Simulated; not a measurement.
# Cl6Tl2Re2, PBE: a self-consistent calculation at fixed positions

Program: an electronic-structure code (development build), plane waves with its own PAW datasets. The cell is disordered. It was generated, and needn't be a real material.

## Input

Lengths are in Å, energies in eV and positions fractional. Keys for the starting density, mixing and convergence are left out.

```yaml
crystal:
  lattice:
    - [6.553102, 0.806168, -0.213993]
    - [0.919578, 7.131357, -1.548664]
    - [-1.462576, -1.467282, 6.274995]
  atoms:
    - { symbol: Cl, position: [0.361087, 0.445434, 0.523911] }
    - { symbol: Cl, position: [0.684922, 0.670078, 0.683079] }
    - { symbol: Tl, position: [0.924146, 0.650463, 0.337825] }
    - { symbol: Tl, position: [0.263884, 0.27157, 0.821844] }
    - { symbol: Cl, position: [0.496378, 0.923102, 0.45491] }
    - { symbol: Cl, position: [0.480213, 0.659976, 0.999183] }
    - { symbol: Cl, position: [0.183414, 0.128289, 0.158445] }
    - { symbol: Cl, position: [0.052051, 0.75647, 0.997932] }
    - { symbol: Re, position: [0.776789, 0.245022, 0.837474] }
    - { symbol: Re, position: [0.748993, 0.128982, 0.272167] }
kpoints:
  mp_grid: { grid: [3, 3, 3], shift: [0.5, 0.0, 0.5] }
magnetization:
  spin_polarized: false
scf:
  occupations: { method: fermi_dirac }
  lower_state_search: "off"
hamiltonian:
  pseudopotentials: { kind: paw }
  xc: pbe
basis:
  ecutwfc: 420
```

## Result

- Free energy: -51088.9619 eV per cell, -5108.8962 eV per atom (its zero depends on the PAW datasets)
- Energy extrapolated to zero smearing: -51088.6303 eV per cell
- Valence electrons: 98
- k-points at the start of the run: 14
- Spin: not polarised

Electrons near each atom are the smooth valence density's integral over a sphere (radii in Å: Cl 1.28, Tl 1.40, Re 1.40). The spheres may overlap, only waves up to 11 Å⁻¹ are summed, and the values aren't ionic charges.

| Atom | Electrons |
|---|---|
| Cl 1 | 6.07 |
| Cl 2 | 6.06 |
| Tl 3 | 11.12 |
| Tl 4 | 11.12 |
| Cl 5 | 6.06 |
| Cl 6 | 6.07 |
| Cl 7 | 6.04 |
| Cl 8 | 6.06 |
| Re 9 | 12.87 |
| Re 10 | 12.82 |

Long-wave Fourier components of the smooth valence density, as its integral over the cell times exp(-iG·r), in electrons:

| h k l | d, Å | Re | Im |
|---|---|---|---|
| 0 1 0 | 6.523 | -0.79 | -11.3 |
| 1 0 0 | 6.278 | 0.75 | 12.1 |
| 0 0 1 | 5.814 | 4.92 | -1.36 |
| 0 1 -1 | 5.599 | -8.58 | 3.61 |
| 1 1 -1 | 5.027 | 4.31 | -6.60 |
| 1 1 0 | 4.896 | -1.50 | 7.11 |
| 1 0 -1 | 4.745 | 0.03 | 4.03 |
| 1 -1 0 | 4.225 | -0.45 | 3.20 |
| 1 0 1 | 3.907 | 11.2 | -12.6 |
| 0 1 1 | 3.670 | 10.9 | -16.2 |
| 1 -1 1 | 3.652 | -1.70 | 8.99 |
| 0 2 -1 | 3.509 | -0.79 | 10.2 |
| 1 2 -1 | 3.498 | 1.65 | 16.1 |
| 0 2 0 | 3.262 | -21.4 | -19.2 |

This state isn't known to be the ground state.
